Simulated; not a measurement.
# C2H4Cl2F2, r2SCAN: a self-consistent calculation at fixed positions

Program: an electronic-structure code (development build), plane waves with its own PAW datasets. The cell matches entry 2013049 of the Crystallography Open Database, at 1.033 times its volume per atom.

## Input

Lengths are in Å, energies in eV and positions fractional. Keys for the starting density, mixing and convergence are left out.

```yaml
crystal:
  lattice:
    - [6.840382, 0.0, 0.0]
    - [0.0, 4.192307, 0.0]
    - [-1.585389, 0.0, 4.820581]
  atoms:
    - { symbol: C, position: [0.1916, 0.8602, 0.3506] }
    - { symbol: C, position: [0.8084, 0.3602, 0.6494] }
    - { symbol: H, position: [0.15, 0.6089, 0.292] }
    - { symbol: H, position: [0.85, 0.1089, 0.708] }
    - { symbol: H, position: [0.265, 0.894, 0.572] }
    - { symbol: H, position: [0.735, 0.394, 0.428] }
    - { symbol: Cl, position: [0.3661, 0.9939, 0.1699] }
    - { symbol: Cl, position: [0.6339, 0.4939, 0.8301] }
    - { symbol: F, position: [0.014, 0.0425, 0.2628] }
    - { symbol: F, position: [0.986, 0.5425, 0.7372] }
kpoints:
  mp_grid: { grid: [3, 4, 4], shift: [0.5, 0.0, 0.5] }
magnetization:
  spin_polarized: false
scf:
  occupations: { method: methfessel_paxton, width: 0.0172 }
  lower_state_search: "off"
hamiltonian:
  pseudopotentials: { kind: paw }
  xc: r2scan
basis:
  ecutwfc: 500
```

## Result

- Free energy: -4354.5204 eV per cell, -435.4520 eV per atom (its zero depends on the PAW datasets)
- Energy extrapolated to zero smearing: -4354.5204 eV per cell
- Valence electrons: 40
- k-points at the start of the run: 18
- Spin: not polarised

Electrons near each atom are the smooth valence density's integral over a sphere (radii in Å: C 1.06, H 0.66, Cl 1.28, F 0.96). The spheres may overlap, only waves up to 11 Å⁻¹ are summed, and the values aren't ionic charges.

| Atom | Electrons |
|---|---|
| C 1 | 4.63 |
| C 2 | 4.63 |
| H 3 | 0.86 |
| H 4 | 0.86 |
| H 5 | 0.89 |
| H 6 | 0.89 |
| Cl 7 | 6.32 |
| Cl 8 | 6.32 |
| F 9 | 6.83 |
| F 10 | 6.83 |

Long-wave Fourier components of the smooth valence density, as its integral over the cell times exp(-iG·r), in electrons:

| h k l | d, Å | Re | Im |
|---|---|---|---|
| 1 0 0 | 6.498 | 8.52 | 0.00 |
| 0 0 1 | 4.821 | -1.43 | 0.00 |
| 1 0 -1 | 4.624 | 7.28 | 0.00 |
| 1 1 0 | 3.523 | 5.26 | -10.4 |
| 1 -1 0 | 3.523 | -5.26 | -10.4 |
| 1 0 1 | 3.397 | -15.0 | 0.00 |
| 2 0 0 | 3.249 | 4.86 | 0.00 |
| 2 0 -1 | 3.196 | 1.00 | 0.00 |
| 0 1 1 | 3.163 | 0.69 | -18.0 |
| 0 1 -1 | 3.163 | -0.69 | 18.0 |
| 1 1 -1 | 3.106 | -1.24 | 6.31 |
| 1 -1 -1 | 3.106 | 1.24 | 6.31 |
| 1 1 1 | 2.639 | -3.90 | -6.49 |
| 1 -1 1 | 2.639 | 3.90 | -6.49 |

This state isn't known to be the ground state.
